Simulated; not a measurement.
# Ba3Cd2Sb4, r2SCAN: a self-consistent calculation at fixed positions

Program: an electronic-structure code (development build), plane waves with its own PAW datasets. The cell is a known structure type with other elements put in, then strained and with its atoms displaced. It was generated, and needn't be a real material.

## Input

Lengths are in Å, energies in eV and positions fractional. Keys for the starting density, mixing and convergence are left out.

```yaml
crystal:
  lattice:
    - [0.017617, 4.885072, -0.002178]
    - [9.074109, -2.409866, 0.004826]
    - [2.944706, 0.013796, -7.172629]
  atoms:
    - { symbol: Ba, position: [0.107015, 0.274687, 0.441947] }
    - { symbol: Ba, position: [0.873417, 0.726713, 0.56717] }
    - { symbol: Ba, position: [0.989134, 0.001236, 0.995908] }
    - { symbol: Cd, position: [0.324133, 0.648211, 0.967734] }
    - { symbol: Cd, position: [0.673125, 0.347916, 0.044562] }
    - { symbol: Sb, position: [0.217467, 0.412891, 0.799658] }
    - { symbol: Sb, position: [0.751045, 0.587245, 0.211342] }
    - { symbol: Sb, position: [0.447072, 0.96572, 0.694294] }
    - { symbol: Sb, position: [0.526896, 0.01842, 0.311955] }
kpoints:
  mp_grid: { grid: [4, 2, 3], shift: [0.5, 0.0, 0.5] }
magnetization:
  spin_polarized: false
scf:
  occupations: { method: fermi_dirac, width: 0.0115 }
  lower_state_search: "off"
hamiltonian:
  pseudopotentials: { kind: paw }
  xc: r2scan
basis:
  ecutwfc: 500
```

## Result

- Free energy: -60434.6750 eV per cell, -6714.9639 eV per atom (its zero depends on the PAW datasets)
- Energy extrapolated to zero smearing: -60434.6750 eV per cell
- Valence electrons: 130
- k-points at the start of the run: 12
- Spin: not polarised

Electrons near each atom are the smooth valence density's integral over a sphere (radii in Å: Ba 1.40, Cd 1.40, Sb 1.40). The spheres may overlap, only waves up to 11 Å⁻¹ are summed, and the values aren't ionic charges.

| Atom | Electrons |
|---|---|
| Ba 1 | 7.34 |
| Ba 2 | 7.35 |
| Ba 3 | 7.37 |
| Cd 4 | 18.72 |
| Cd 5 | 18.69 |
| Sb 6 | 13.18 |
| Sb 7 | 13.18 |
| Sb 8 | 13.22 |
| Sb 9 | 13.20 |

Long-wave Fourier components of the smooth valence density, as the integral over the cell of the density times exp(-iG·r), in electrons:

| h k l | d, Å | Re | Im |
|---|---|---|---|
| 0 1 0 | 8.404 | -12.6 | 1.06 |
| 0 0 1 | 7.174 | 26.7 | -0.82 |
| 0 1 1 | 6.900 | -30.4 | 0.32 |
| 1 0 0 | 4.699 | -20.6 | -0.78 |
| 1 -1 0 | 4.683 | -15.8 | 1.20 |
| 0 1 -1 | 4.654 | -22.6 | -1.64 |
| 0 2 1 | 4.433 | -17.2 | -0.92 |
| 0 2 0 | 4.202 | 16.5 | 1.87 |
| 1 0 1 | 4.139 | 22.9 | 2.61 |
| 1 -1 -1 | 4.124 | 17.4 | 2.45 |
| 0 1 2 | 3.872 | -8.91 | 0.04 |
| 1 0 -1 | 3.751 | -36.2 | -3.47 |
| 1 -1 1 | 3.746 | -23.5 | 0.34 |
| 1 1 0 | 3.693 | -3.86 | -3.21 |

This state isn't known to be the ground state.
